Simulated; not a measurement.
# NiCoSe6, a composed functional: a self-consistent calculation at fixed positions

Program: an electronic-structure code (development build), plane waves with its own PAW datasets. The cell is a known structure type with other elements put in, then strained and with its atoms displaced. It was generated, and needn't be a real material.

## Input

Lengths are in Å, energies in eV and positions fractional. Keys for the starting density, mixing and convergence are left out.

```yaml
crystal:
  lattice:
    - [6.392248, -0.108262, 0.283978]
    - [-3.289882, 5.506989, -0.013398]
    - [0.323954, -3.498529, 5.708611]
  atoms:
    - { symbol: Ni, position: [0.97471, 0.951557, 0.007292] }
    - { symbol: Co, position: [0.491317, 0.984845, 0.504517] }
    - { symbol: Se, position: [0.267539, 0.938002, 0.78432] }
    - { symbol: Se, position: [0.860752, 0.06516, 0.714438] }
    - { symbol: Se, position: [0.628661, 0.50932, 0.747641] }
    - { symbol: Se, position: [0.778404, 0.161356, 0.26925] }
    - { symbol: Se, position: [0.140096, 0.923204, 0.259609] }
    - { symbol: Se, position: [0.377457, 0.500128, 0.241794] }
kpoints:
  mp_grid: { grid: [4, 4, 3], shift: [0.0, 0.5, 0.0] }
magnetization:
  spin_polarized: false
scf:
  occupations: { method: fermi_dirac }
  lower_state_search: "off"
hamiltonian:
  pseudopotentials: { kind: paw }
  xc: { exchange: { rpw86: 0.69, rpbe: 0.31 }, correlation: vwn5 }
basis:
  ecutwfc: 420
```

## Result

- Free energy: -44260.7851 eV per cell, -5532.5981 eV per atom (its zero depends on the PAW datasets)
- Energy extrapolated to zero smearing: -44260.6188 eV per cell
- Valence electrons: 131
- k-points at the start of the run: 24
- Spin: not polarised

Electrons near each atom are the smooth valence density's integral over a sphere (radii in Å: Ni 1.38, Co 1.39, Se 1.40). The spheres may overlap, only waves up to 11 Å⁻¹ are summed, and the values aren't ionic charges.

| Atom | Electrons |
|---|---|
| Ni 1 | 17.95 |
| Co 2 | 16.66 |
| Se 3 | 14.94 |
| Se 4 | 14.71 |
| Se 5 | 14.80 |
| Se 6 | 14.82 |
| Se 7 | 14.88 |
| Se 8 | 14.73 |

Long-wave Fourier components of the smooth valence density, as its integral over the cell times exp(-iG·r), in electrons:

| h k l | d, Å | Re | Im |
|---|---|---|---|
| 0 0 1 | 5.772 | -1.15 | -0.87 |
| 1 0 0 | 5.321 | -0.05 | 1.95 |
| 1 -1 0 | 5.237 | 10.7 | -4.61 |
| 0 1 -1 | 5.123 | 3.71 | 1.65 |
| 1 -1 1 | 4.816 | 42.8 | -4.37 |
| 0 1 0 | 4.716 | 46.6 | 1.57 |
| 1 0 -1 | 4.392 | 39.2 | 1.33 |
| 1 0 1 | 3.561 | 13.3 | -7.20 |
| 1 -1 -1 | 3.336 | 15.2 | -10.0 |
| 0 1 -2 | 3.310 | 15.9 | 7.08 |
| 1 -2 1 | 3.206 | -8.19 | -9.06 |
| 2 -1 0 | 3.185 | -4.92 | 0.46 |
| 1 1 -1 | 3.105 | 0.01 | 14.5 |
| 1 -1 2 | 3.018 | 1.17 | -5.54 |

This state isn't known to be the ground state.
